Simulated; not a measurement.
# Ho2Br4, r2SCAN: a self-consistent calculation at fixed positions

Program: an electronic-structure code (development build), plane waves with its own PAW datasets. The cell is a known structure type with other elements put in, at an estimated volume. It was generated, and needn't be a real material.

## Input

Lengths are in Å, energies in eV and positions fractional. Keys for the starting density, mixing and convergence are left out.

```yaml
crystal:
  lattice:
    - [6.777798, 0.0, 0.0]
    - [0.0, 7.084486, 0.0]
    - [0.0, 0.0, 4.467417]
  atoms:
    - { symbol: Ho, position: [0.0, 0.0, 0.0] }
    - { symbol: Ho, position: [0.5, 0.5, 0.5] }
    - { symbol: Br, position: [0.2636, 0.3417, 0.0] }
    - { symbol: Br, position: [0.7364, 0.6583, 0.0] }
    - { symbol: Br, position: [0.7636, 0.1583, 0.5] }
    - { symbol: Br, position: [0.2364, 0.8417, 0.5] }
kpoints:
  mp_grid: { grid: [3, 3, 4], shift: [0.0, 0.0, 0.0] }
magnetization:
  spin_polarized: false
scf:
  occupations: { method: fermi_dirac }
  lower_state_search: standard
hamiltonian:
  pseudopotentials: { kind: paw }
  xc: r2scan
basis:
  ecutwfc: 500
```

## Result

- Free energy: -33840.1848 eV per cell, -5640.0308 eV per atom (its zero depends on the PAW datasets)
- Energy extrapolated to zero smearing: -33839.7712 eV per cell
- Valence electrons: 70
- k-points at the start of the run: 12
- Spin: not polarised

Electrons near each atom are the smooth valence density's integral over a sphere (radii in Å: Ho 1.40, Br 1.40). The spheres may overlap, only waves up to 11 Å⁻¹ are summed, and the values aren't ionic charges.

| Atom | Electrons |
|---|---|
| Ho 1 | 18.90 |
| Ho 2 | 18.90 |
| Br 3 | 6.15 |
| Br 4 | 6.15 |
| Br 5 | 6.15 |
| Br 6 | 6.15 |

Long-wave Fourier components of the smooth valence density, as its integral over the cell times exp(-iG·r), in electrons:

| h k l | d, Å | Re | Im |
|---|---|---|---|
| 1 1 0 | 4.897 | 35.3 | 0.00 |
| 1 -1 0 | 4.897 | 35.3 | 0.00 |
| 0 1 1 | 3.779 | 22.2 | 0.00 |
| 0 1 -1 | 3.779 | 22.2 | 0.00 |
| 1 0 1 | 3.730 | 29.4 | 0.00 |
| 1 0 -1 | 3.730 | 29.4 | 0.00 |
| 0 2 0 | 3.542 | 24.1 | 0.00 |
| 2 0 0 | 3.389 | 15.6 | 0.00 |
| 1 1 1 | 3.300 | -11.4 | 0.00 |
| 1 1 -1 | 3.300 | -11.4 | 0.00 |
| 1 -1 1 | 3.300 | 11.4 | 0.00 |
| 1 -1 -1 | 3.300 | 11.4 | 0.00 |
| 1 2 0 | 3.139 | 11.4 | 0.00 |
| 1 -2 0 | 3.139 | -11.4 | 0.00 |

This state isn't known to be the ground state.
